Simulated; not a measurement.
# O12Sr4Cu2Te2, PBE: a self-consistent calculation at fixed positions

Program: an electronic-structure code (development build), plane waves with its own PAW datasets. The cell is a slab in vacuum. It was generated, and needn't be a real material.

## Input

Lengths are in Å, energies in eV and positions fractional. Keys for the starting density, mixing and convergence are left out.

```yaml
crystal:
  lattice:
    - [5.808802, 0.0, 0.0]
    - [2.622992, 4.817417, 0.0]
    - [0.0, 0.0, 22.047346]
  atoms:
    - { symbol: O, position: [0.908247, 0.959747, 0.188979] }
    - { symbol: O, position: [0.492909, 0.66158, 0.394733] }
    - { symbol: O, position: [0.620154, 0.186643, 0.083928] }
    - { symbol: O, position: [0.219336, 0.887451, 0.293511] }
    - { symbol: O, position: [0.578812, 0.706278, 0.062898] }
    - { symbol: O, position: [0.159591, 0.408395, 0.272322] }
    - { symbol: O, position: [0.86634, 0.479036, 0.166509] }
    - { symbol: O, position: [0.45191, 0.191624, 0.378784] }
    - { symbol: O, position: [0.354711, 0.027929, 0.182909] }
    - { symbol: O, position: [0.925646, 0.738442, 0.388243] }
    - { symbol: O, position: [0.153853, 0.621485, 0.066935] }
    - { symbol: O, position: [0.724114, 0.337779, 0.276771] }
    - { symbol: Sr, position: [0.390383, 0.502179, 0.177194] }
    - { symbol: Sr, position: [0.964801, 0.218554, 0.386221] }
    - { symbol: Sr, position: [0.092159, 0.157267, 0.071583] }
    - { symbol: Sr, position: [0.674653, 0.860466, 0.283683] }
    - { symbol: Cu, position: [0.742392, 0.828138, 0.125778] }
    - { symbol: Cu, position: [0.330986, 0.536642, 0.331486] }
    - { symbol: Te, position: [0.44628, 0.477408, 0.023191] }
    - { symbol: Te, position: [0.028772, 0.18396, 0.231126] }
kpoints:
  mp_grid: { grid: [4, 4, 1], shift: [0.0, 0.0, 0.0] }
magnetization:
  spin_polarized: false
scf:
  occupations: { method: fermi_dirac }
  lower_state_search: "off"
hamiltonian:
  pseudopotentials: { kind: paw }
  xc: pbe
basis:
  ecutwfc: 420
```

## Result

- Free energy: -48194.2640 eV per cell, -2409.7132 eV per atom (its zero depends on the PAW datasets)
- Energy extrapolated to zero smearing: -48194.1193 eV per cell
- Valence electrons: 182
- k-points at the start of the run: 10
- Spin: not polarised

Electrons near each atom are the smooth valence density's integral over a sphere (radii in Å: O 0.95, Sr 1.40, Cu 1.40, Te 1.40). The spheres may overlap, only waves up to 11 Å⁻¹ are summed, and the values aren't ionic charges.

| Atom | Electrons |
|---|---|
| O 1 | 5.74 |
| O 2 | 5.36 |
| O 3 | 5.70 |
| O 4 | 5.71 |
| O 5 | 5.66 |
| O 6 | 5.72 |
| O 7 | 5.71 |
| O 8 | 5.39 |
| O 9 | 5.69 |
| O 10 | 5.34 |
| O 11 | 5.79 |
| O 12 | 5.77 |
| Sr 13 | 8.02 |
| Sr 14 | 7.96 |
| Sr 15 | 7.99 |
| Sr 16 | 8.04 |
| Cu 17 | 18.95 |
| Cu 18 | 18.95 |
| Te 19 | 14.89 |
| Te 20 | 15.23 |

Long-wave Fourier components of the smooth valence density, as its integral over the cell times exp(-iG·r), in electrons:

| h k l | d, Å | Re | Im |
|---|---|---|---|
| 0 0 1 | 22.047 | 31.8 | -130 |
| 0 0 2 | 11.024 | -30.8 | -15.5 |
| 0 0 3 | 7.349 | 21.7 | -24.6 |
| 0 0 4 | 5.512 | -19.5 | -26.1 |
| 1 0 0 | 5.102 | -8.25 | -4.09 |
| 1 0 1 | 4.970 | -10.4 | 7.65 |
| 1 0 -1 | 4.970 | -4.71 | 13.2 |
| 1 1 0 | 4.845 | 10.7 | 8.44 |
| 0 1 0 | 4.817 | -15.7 | 3.36 |
| 1 1 1 | 4.732 | -0.45 | 0.04 |
| 1 1 -1 | 4.732 | -5.41 | 6.60 |
| 0 1 1 | 4.706 | 0.37 | 8.86 |
| 0 1 -1 | 4.706 | -0.51 | -0.59 |
| 1 0 2 | 4.630 | 5.00 | -0.31 |

This state isn't known to be the ground state.
